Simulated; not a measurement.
# La2Se2O2Ag2, a composed functional: a self-consistent calculation at fixed positions

Program: an electronic-structure code (development build), plane waves with its own PAW datasets. The cell is disordered. It was generated, and needn't be a real material.

## Input

Lengths are in Å, energies in eV and positions fractional. Keys for the starting density, mixing and convergence are left out.

```yaml
crystal:
  lattice:
    - [5.629293, 0.541543, -0.16326]
    - [-0.511548, 5.29073, 1.004739]
    - [0.540841, -0.143783, 5.857321]
  atoms:
    - { symbol: La, position: [0.241442, 0.058552, 0.678316] }
    - { symbol: La, position: [0.355867, 0.690577, 0.219189] }
    - { symbol: Se, position: [0.978845, 0.519552, 0.805568] }
    - { symbol: Se, position: [0.534163, 0.508104, 0.77022] }
    - { symbol: O, position: [0.542342, 0.190406, 0.195075] }
    - { symbol: O, position: [0.785712, 0.805709, 0.963951] }
    - { symbol: Ag, position: [0.060798, 0.201267, 0.171087] }
    - { symbol: Ag, position: [0.836197, 0.789323, 0.4355] }
kpoints:
  mp_grid: { grid: [3, 4, 3], shift: [0.0, 0.5, 0.5] }
magnetization:
  spin_polarized: false
scf:
  occupations: { method: fermi_dirac, width: 0.0291 }
  lower_state_search: "off"
hamiltonian:
  pseudopotentials: { kind: paw }
  xc: { exchange: r2scan, correlation: pbesol }
basis:
  ecutwfc: 500
```

## Result

- Free energy: -39881.4047 eV per cell, -4985.1756 eV per atom (its zero depends on the PAW datasets)
- Energy extrapolated to zero smearing: -39881.4043 eV per cell
- Valence electrons: 104
- k-points at the start of the run: 18
- Spin: not polarised

Electrons near each atom are the smooth valence density's integral over a sphere (radii in Å: La 1.40, Se 1.40, O 0.95, Ag 1.40). The spheres may overlap, only waves up to 11 Å⁻¹ are summed, and the values aren't ionic charges.

| Atom | Electrons |
|---|---|
| La 1 | 8.12 |
| La 2 | 8.09 |
| Se 3 | 15.12 |
| Se 4 | 15.07 |
| O 5 | 5.41 |
| O 6 | 5.47 |
| Ag 7 | 18.08 |
| Ag 8 | 18.06 |

Long-wave Fourier components of the smooth valence density, as its integral over the cell times exp(-iG·r), in electrons:

| h k l | d, Å | Re | Im |
|---|---|---|---|
| 0 0 1 | 5.804 | 4.73 | 1.24 |
| 1 0 0 | 5.647 | 15.7 | 6.11 |
| 0 1 0 | 5.346 | -10.5 | 6.87 |
| 0 1 1 | 4.271 | -15.1 | -39.4 |
| 1 0 1 | 4.179 | -2.46 | -13.5 |
| 1 0 -1 | 3.927 | 3.85 | 0.56 |
| 1 -1 0 | 3.912 | 25.3 | -1.84 |
| 1 1 0 | 3.853 | -12.8 | -6.43 |
| 0 1 -1 | 3.663 | 0.53 | 9.94 |
| 1 1 1 | 3.463 | 4.82 | -11.2 |
| 1 -1 -1 | 3.353 | -24.0 | 13.6 |
| 1 -1 1 | 3.145 | 7.54 | 4.79 |
| 1 1 -1 | 3.006 | 1.47 | -8.68 |
| 0 0 2 | 2.902 | -22.0 | 2.85 |

This state isn't known to be the ground state.
